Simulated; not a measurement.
# Mn2S2, PBE: a self-consistent calculation at fixed positions

Program: an electronic-structure code (development build), plane waves with its own PAW datasets. The cell is a known structure type with other elements put in, at an estimated volume. It was generated, and needn't be a real material.

## Input

Lengths are in Å, energies in eV and positions fractional. Keys for the starting density, mixing and convergence are left out.

```yaml
crystal:
  lattice:
    - [2.54690518, 2.54690518, 0.0]
    - [-2.54690518, 2.54690518, 0.0]
    - [0.0, 0.0, 5.09381035]
  atoms:
    - { symbol: Mn, position: [0.0, 0.0, 0.0], spin: 4.5 }
    - { symbol: Mn, position: [0.5, 0.5, 0.5], spin: -4.5 }
    - { symbol: S, position: [0.0, 0.0, 0.5] }
    - { symbol: S, position: [0.5, 0.5, 0.0] }
kpoints:
  mp_grid: { grid: [5, 5, 4], shift: [0.5, 0.5, 0.0] }
magnetization:
  spin_polarized: true
scf:
  occupations: { method: fermi_dirac, width: 0.0588 }
hamiltonian:
  pseudopotentials: { kind: paw }
  xc: pbe
basis:
  ecutwfc: 420
```

## Result

- Free energy: -9603.7641 eV per cell, -2400.9410 eV per atom (its zero depends on the PAW datasets)
- Energy extrapolated to zero smearing: -9603.7576 eV per cell
- Valence electrons: 42
- k-points at the start of the run: 18
- Spin: collinear
- Total spin moment of the cell: about 0.0 μB

Electrons near each atom are the smooth valence density's integral over a sphere (radii in Å: Mn 1.40, S 1.32). The spheres may overlap, only waves up to 11 Å⁻¹ are summed, and the values aren't ionic charges. The spin moments are the program's own, from other spheres that don't overlap.

| Atom | Electrons | Spin moment, μB |
|---|---|---|
| Mn 1 | 14.08 | 4.01 |
| Mn 2 | 14.08 | -4.01 |
| S 3 | 5.47 | -0.05 |
| S 4 | 5.47 | 0.05 |

Long-wave Fourier components of the smooth valence density, as its integral over the cell times exp(-iG·r), in electrons:

| h k l | d, Å | Re | Im |
|---|---|---|---|
| 0 1 1 | 2.941 | 15.3 | 0.00 |
| 0 1 -1 | 2.941 | 15.3 | 0.00 |
| 1 0 1 | 2.941 | 15.3 | 0.00 |
| 1 0 -1 | 2.941 | 15.3 | 0.00 |
| 1 1 0 | 2.547 | 22.3 | 0.00 |
| 1 -1 0 | 2.547 | 22.3 | 0.00 |
| 0 0 2 | 2.547 | 22.3 | 0.00 |
| 0 2 0 | 1.801 | 14.4 | 0.00 |
| 2 0 0 | 1.801 | 14.4 | 0.00 |
| 1 1 2 | 1.801 | 14.4 | 0.00 |
| 1 1 -2 | 1.801 | 14.4 | 0.00 |
| 1 -1 2 | 1.801 | 14.4 | 0.00 |
| 1 -1 -2 | 1.801 | 14.4 | 0.00 |
| 1 2 1 | 1.536 | 11.0 | 0.00 |

This state isn't known to be the ground state.
